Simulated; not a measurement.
# Cd5ZnAs4, a composed functional: a self-consistent calculation at fixed positions

Program: an electronic-structure code (development build), plane waves with its own PAW datasets. The cell is a crystal's, with a point defect. It was generated, and needn't be a real material.

## Input

Lengths are in Å, energies in eV and positions fractional. Keys for the starting density, mixing and convergence are left out.

```yaml
crystal:
  lattice:
    - [6.249491, -0.021245, -0.0142]
    - [-0.021245, 6.268693, -0.021092]
    - [-0.0142, -0.021092, 6.270463]
  atoms:
    - { symbol: Cd, position: [0.025638, 0.482664, 0.523132] }
    - { symbol: Zn, position: [0.966798, 0.51458, 0.033596] }
    - { symbol: Cd, position: [0.477065, 0.02777, 0.501259] }
    - { symbol: Cd, position: [0.963421, 0.996114, 0.477558] }
    - { symbol: Cd, position: [0.52326, 0.95474, 0.00527] }
    - { symbol: Cd, position: [0.466173, 0.516513, 0.026331] }
    - { symbol: As, position: [0.311381, 0.216863, 0.25104] }
    - { symbol: As, position: [0.288243, 0.696771, 0.64968] }
    - { symbol: As, position: [0.764598, 0.762568, 0.221643] }
    - { symbol: As, position: [0.768715, 0.249431, 0.736095] }
kpoints:
  mp_grid: { grid: [3, 3, 3], shift: [0.5, 0.0, 0.0] }
magnetization:
  spin_polarized: false
scf:
  occupations: { method: fermi_dirac }
  lower_state_search: "off"
hamiltonian:
  pseudopotentials: { kind: paw }
  xc: { exchange: { pbe: 0.86, rpw86: 0.14 }, correlation: lda }
basis:
  ecutwfc: 420
```

## Result

- Free energy: -64521.3431 eV per cell, -6452.1343 eV per atom (its zero depends on the PAW datasets)
- Energy extrapolated to zero smearing: -64521.3162 eV per cell
- Valence electrons: 172
- k-points at the start of the run: 14
- Spin: not polarised

Electrons near each atom are the smooth valence density's integral over a sphere (radii in Å: Cd 1.40, Zn 1.40, As 1.40). The spheres may overlap, only waves up to 11 Å⁻¹ are summed, and the values aren't ionic charges.

| Atom | Electrons |
|---|---|
| Cd 1 | 18.98 |
| Zn 2 | 11.11 |
| Cd 3 | 19.06 |
| Cd 4 | 18.84 |
| Cd 5 | 18.91 |
| Cd 6 | 18.81 |
| As 7 | 14.37 |
| As 8 | 14.25 |
| As 9 | 14.37 |
| As 10 | 14.12 |

Long-wave Fourier components of the smooth valence density, as its integral over the cell times exp(-iG·r), in electrons:

| h k l | d, Å | Re | Im |
|---|---|---|---|
| 0 0 1 | 6.270 | -14.1 | -8.01 |
| 0 1 0 | 6.269 | 5.87 | 2.74 |
| 1 0 0 | 6.249 | -12.7 | 0.93 |
| 0 1 -1 | 4.448 | -27.4 | 14.9 |
| 1 -1 0 | 4.441 | -24.0 | 12.6 |
| 1 0 -1 | 4.436 | -35.0 | 6.67 |
| 0 1 1 | 4.418 | -19.7 | 0.82 |
| 1 0 1 | 4.416 | -36.9 | 14.2 |
| 1 1 0 | 4.411 | -26.2 | 7.79 |
| 1 -1 1 | 3.627 | 1.85 | -41.5 |
| 1 -1 -1 | 3.621 | 26.9 | 45.9 |
| 1 1 -1 | 3.621 | -7.85 | -44.7 |
| 1 1 1 | 3.594 | 1.46 | 31.3 |
| 0 0 2 | 3.135 | 41.7 | -24.5 |

This state isn't known to be the ground state.
